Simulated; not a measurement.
# O4Ba2Zr, a composed functional: a self-consistent calculation at fixed positions

Program: an electronic-structure code (development build), plane waves with its own PAW datasets. The cell is a slab in vacuum. It was generated, and needn't be a real material.

## Input

Lengths are in Å, energies in eV and positions fractional. Keys for the starting density, mixing and convergence are left out.

```yaml
crystal:
  lattice:
    - [7.493456, 0.0, 0.0]
    - [-1.210377, 4.075204, 0.0]
    - [0.0, 0.0, 20.43295838]
  atoms:
    - { symbol: O, position: [0.417644, 0.20603, 0.48040928] }
    - { symbol: O, position: [0.781716, 0.896895, 0.55047022] }
    - { symbol: Ba, position: [0.738878, 0.36621, 0.44597393] }
    - { symbol: Ba, position: [0.454449, 0.728085, 0.58400542] }
    - { symbol: Zr, position: [0.097449, 0.040337, 0.51313583] }
    - { symbol: O, position: [0.012757, 0.998932, 0.41599458] }
    - { symbol: O, position: [0.10451, 0.555488, 0.51550889] }
kpoints:
  mp_grid: { grid: [3, 5, 1], shift: [0.0, 0.5, 0.0] }
magnetization:
  spin_polarized: false
scf:
  occupations: { method: fermi_dirac, width: 0.0292 }
  lower_state_search: "off"
hamiltonian:
  pseudopotentials: { kind: paw }
  xc: { exchange: r2scan, correlation: pbesol }
efield:
  axis: 3
  dipole_correction: true
basis:
  ecutwfc: 500
```

## Result

- Free energy: -18437.1105 eV per cell, -2633.8729 eV per atom (its zero depends on the PAW datasets)
- Energy extrapolated to zero smearing: -18437.1105 eV per cell
- Valence electrons: 56
- k-points at the start of the run: 8
- Spin: not polarised

Electrons near each atom are the smooth valence density's integral over a sphere (radii in Å: O 0.95, Ba 1.40, Zr 1.40). The spheres may overlap, only waves up to 11 Å⁻¹ are summed, and the values aren't ionic charges.

| Atom | Electrons |
|---|---|
| O 1 | 5.57 |
| O 2 | 5.58 |
| Ba 3 | 7.36 |
| Ba 4 | 7.38 |
| Zr 5 | 9.97 |
| O 6 | 5.55 |
| O 7 | 5.71 |

Long-wave Fourier components of the smooth valence density, as its integral over the cell times exp(-iG·r), in electrons:

| h k l | d, Å | Re | Im |
|---|---|---|---|
| 0 0 1 | 20.433 | -52.2 | 1.17 |
| 0 0 2 | 10.216 | 41.8 | -1.92 |
| 1 0 0 | 7.183 | 7.07 | -1.37 |
| 0 0 3 | 6.811 | -28.3 | 2.19 |
| 1 0 1 | 6.777 | -5.36 | -2.65 |
| 1 0 -1 | 6.777 | -8.85 | 6.04 |
| 1 0 2 | 5.876 | 4.17 | 3.97 |
| 1 0 -2 | 5.876 | 9.99 | -9.24 |
| 0 0 4 | 5.108 | 15.4 | -2.28 |
| 1 0 3 | 4.942 | -3.54 | -1.57 |
| 1 0 -3 | 4.942 | -9.88 | 9.77 |
| 1 0 4 | 4.163 | 3.18 | -4.03 |
| 1 0 -4 | 4.163 | 8.39 | -7.68 |
| 0 0 5 | 4.087 | -5.86 | 2.60 |

This state isn't known to be the ground state.
